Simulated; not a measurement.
# Ir4F24Ba4, r2SCAN: a self-consistent calculation at fixed positions

Program: an electronic-structure code (development build), plane waves with its own PAW datasets. The cell is a slab in vacuum. It was generated, and needn't be a real material.

## Input

Lengths are in Å, energies in eV and positions fractional. Keys for the starting density, mixing and convergence are left out.

```yaml
crystal:
  lattice:
    - [4.952532, 0.0, 0.0]
    - [-0.679782, 4.931436, 0.0]
    - [0.0, 0.0, 32.042303]
  atoms:
    - { symbol: Ir, position: [0.89023, 0.917088, 0.132644] }
    - { symbol: Ir, position: [0.69918, 0.696326, 0.287498] }
    - { symbol: Ir, position: [0.594074, 0.524126, 0.436277] }
    - { symbol: Ir, position: [0.427093, 0.349311, 0.584225] }
    - { symbol: F, position: [0.338105, 0.94932, 0.013186] }
    - { symbol: F, position: [0.173797, 0.742812, 0.164042] }
    - { symbol: F, position: [0.00377, 0.603573, 0.316199] }
    - { symbol: F, position: [0.825181, 0.440194, 0.476271] }
    - { symbol: F, position: [0.144958, 0.195693, 0.126001] }
    - { symbol: F, position: [0.97013, 0.032789, 0.275263] }
    - { symbol: F, position: [0.850496, 0.86596, 0.426242] }
    - { symbol: F, position: [0.642444, 0.674882, 0.583829] }
    - { symbol: F, position: [0.943372, 0.216051, 0.025298] }
    - { symbol: F, position: [0.761258, 0.081372, 0.177867] }
    - { symbol: F, position: [0.577244, 0.863275, 0.334824] }
    - { symbol: F, position: [0.467937, 0.673869, 0.48822] }
    - { symbol: F, position: [0.595621, 0.018361, 0.095634] }
    - { symbol: F, position: [0.41907, 0.781066, 0.242415] }
    - { symbol: F, position: [0.261256, 0.646133, 0.393785] }
    - { symbol: F, position: [0.115197, 0.49416, 0.551141] }
    - { symbol: F, position: [0.599118, 0.53774, 0.141538] }
    - { symbol: F, position: [0.516387, 0.40835, 0.294605] }
    - { symbol: F, position: [0.294886, 0.162713, 0.442447] }
    - { symbol: F, position: [0.18625, 0.051146, 0.605255] }
    - { symbol: F, position: [0.019134, 0.654574, 0.079229] }
    - { symbol: F, position: [0.838993, 0.490721, 0.228544] }
    - { symbol: F, position: [0.686073, 0.336868, 0.384921] }
    - { symbol: F, position: [0.507682, 0.165453, 0.54009] }
    - { symbol: Ba, position: [0.45351, 0.434032, 0.057352] }
    - { symbol: Ba, position: [0.276297, 0.273987, 0.204927] }
    - { symbol: Ba, position: [0.133687, 0.084425, 0.363879] }
    - { symbol: Ba, position: [0.004522, 0.960518, 0.515086] }
kpoints:
  mp_grid: { grid: [4, 4, 1], shift: [0.0, 0.5, 0.0] }
magnetization:
  spin_polarized: false
scf:
  occupations: { method: fermi_dirac }
  lower_state_search: "off"
hamiltonian:
  pseudopotentials: { kind: paw }
  xc: r2scan
basis:
  ecutwfc: 500
```

## Result

- Free energy: -91088.6565 eV per cell, -2846.5205 eV per atom (its zero depends on the PAW datasets)
- Energy extrapolated to zero smearing: -91088.1292 eV per cell
- Valence electrons: 276
- k-points at the start of the run: 8
- Spin: not polarised

Electrons near each atom are the smooth valence density's integral over a sphere (radii in Å: Ir 1.40, F 0.96, Ba 1.40). The spheres may overlap, only waves up to 11 Å⁻¹ are summed, and the values aren't ionic charges.

| Atom | Electrons |
|---|---|
| Ir 1 | 16.47 |
| Ir 2 | 17.26 |
| Ir 3 | 16.21 |
| Ir 4 | 16.64 |
| F 5 | 6.51 |
| F 6 | 6.70 |
| F 7 | 6.77 |
| F 8 | 6.83 |
| F 9 | 6.86 |
| F 10 | 6.72 |
| F 11 | 6.72 |
| F 12 | 6.80 |
| F 13 | 6.53 |
| F 14 | 6.80 |
| F 15 | 6.77 |
| F 16 | 6.74 |
| F 17 | 6.70 |
| F 18 | 6.69 |
| F 19 | 6.69 |
| F 20 | 6.68 |
| F 21 | 6.67 |
| F 22 | 7.06 |
| F 23 | 6.69 |
| F 24 | 6.75 |
| F 25 | 6.64 |
| F 26 | 6.67 |
| F 27 | 6.73 |
| F 28 | 6.86 |
| Ba 29 | 7.28 |
| Ba 30 | 7.30 |
| Ba 31 | 7.32 |
| Ba 32 | 7.27 |

Long-wave Fourier components of the smooth valence density, as its integral over the cell times exp(-iG·r), in electrons:

| h k l | d, Å | Re | Im |
|---|---|---|---|
| 0 0 1 | 32.042 | -55.7 | -122 |
| 0 0 2 | 16.021 | 29.3 | -34.9 |
| 0 0 3 | 10.681 | -23.2 | -5.85 |
| 0 0 4 | 8.011 | -13.3 | -30.3 |
| 0 0 5 | 6.409 | 4.63 | 4.18 |
| 0 0 6 | 5.340 | -24.8 | 23.4 |
| 0 1 0 | 4.931 | -11.3 | 9.42 |
| 1 0 0 | 4.906 | -16.4 | 13.8 |
| 0 1 1 | 4.874 | 53.3 | 2.44 |
| 0 1 -1 | 4.874 | 6.05 | -0.20 |
| 1 0 1 | 4.850 | 52.8 | -6.75 |
| 1 0 -1 | 4.850 | 1.05 | 4.61 |
| 0 1 2 | 4.713 | -19.4 | -36.0 |
| 0 1 -2 | 4.713 | 9.54 | -3.59 |

This state isn't known to be the ground state.
